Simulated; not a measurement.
# Ni2Se2Sb, r2SCAN with spin-orbit coupling: a self-consistent calculation at fixed positions

Program: an electronic-structure code (development build), plane waves with its own PAW datasets. The cell is a known structure type with other elements put in, then strained and with its atoms displaced. It was generated, and needn't be a real material.

## Input

Lengths are in Å, energies in eV and positions fractional. Keys for the starting density, mixing and convergence are left out.

```yaml
crystal:
  lattice:
    - [-0.041849, 3.888139, -0.000847]
    - [3.831216, -0.041849, 0.040928]
    - [1.8237, 1.924613, -6.55906]
  atoms:
    - { symbol: Ni, position: [0.756796, 0.230161, 0.494659], spin: 2, spin_axis: [0.11991, -0.82233, 0.55623] }
    - { symbol: Ni, position: [0.235862, 0.756711, 0.484772], spin: 2, spin_axis: [0.11991, -0.82233, 0.55623] }
    - { symbol: Se, position: [0.354539, 0.352783, 0.266569] }
    - { symbol: Se, position: [0.645681, 0.652813, 0.727977] }
    - { symbol: Sb, position: [0.989631, 0.982421, 0.978093] }
kpoints:
  mp_grid: { grid: [5, 5, 3], shift: [0.5, 0.5, 0.0] }
magnetization:
  noncollinear: true
  spin_orbit: true
scf:
  occupations: { method: cold, width: 0.0995 }
hamiltonian:
  pseudopotentials: { kind: paw_fr }
  xc: r2scan
basis:
  ecutwfc: 500
```

## Result

- Free energy: -29125.0118 eV per cell, -5825.0024 eV per atom (its zero depends on the PAW datasets)
- Energy extrapolated to zero smearing: -29125.0129 eV per cell
- Valence electrons: 83
- k-points at the start of the run: 75
- Spin: spinor wavefunctions
- Total spin moment of the cell: about (0.1, -0.9, 0.6) μB

Electrons near each atom are the smooth valence density's integral over a sphere (radii in Å: Ni 1.38, Se 1.40, Sb 1.40). The spheres may overlap, only waves up to 11 Å⁻¹ are summed, and the values aren't ionic charges. The spin moments are the program's own, under a smooth weight round each atom that overlaps its neighbours', so an atom can show some of a neighbour's spin and they needn't add up to the total.

| Atom | Electrons | Spin moment (x, y, z), μB |
|---|---|---|
| Ni 1 | 17.65 | 0.07, -0.50, 0.34 |
| Ni 2 | 17.65 | 0.07, -0.50, 0.34 |
| Se 3 | 15.13 | 0.01, -0.07, 0.05 |
| Se 4 | 15.10 | 0.01, -0.05, 0.03 |
| Sb 5 | 12.80 | -0.01, 0.10, -0.07 |

Long-wave Fourier components of the smooth valence density, as its integral over the cell times exp(-iG·r), in electrons:

| h k l | d, Å | Re | Im |
|---|---|---|---|
| 0 0 1 | 6.578 | -24.2 | -0.46 |
| 1 0 1 | 3.728 | -10.3 | 1.53 |
| 1 0 0 | 3.728 | -2.74 | 0.72 |
| 0 1 0 | 3.699 | -1.72 | 1.48 |
| 0 1 1 | 3.656 | -9.51 | 2.34 |
| 0 0 2 | 3.289 | 14.9 | 5.48 |
| 0 1 -1 | 2.916 | 24.1 | -0.82 |
| 1 0 2 | 2.909 | 28.1 | 3.94 |
| 1 0 -1 | 2.909 | 25.9 | -0.92 |
| 0 1 2 | 2.854 | 24.4 | 3.54 |
| 1 -1 0 | 2.758 | 2.86 | 0.45 |
| 1 1 1 | 2.699 | 1.97 | -0.89 |
| 1 -1 1 | 2.558 | 29.3 | 1.74 |
| 1 -1 -1 | 2.530 | 30.2 | -3.42 |

This state isn't known to be the ground state.
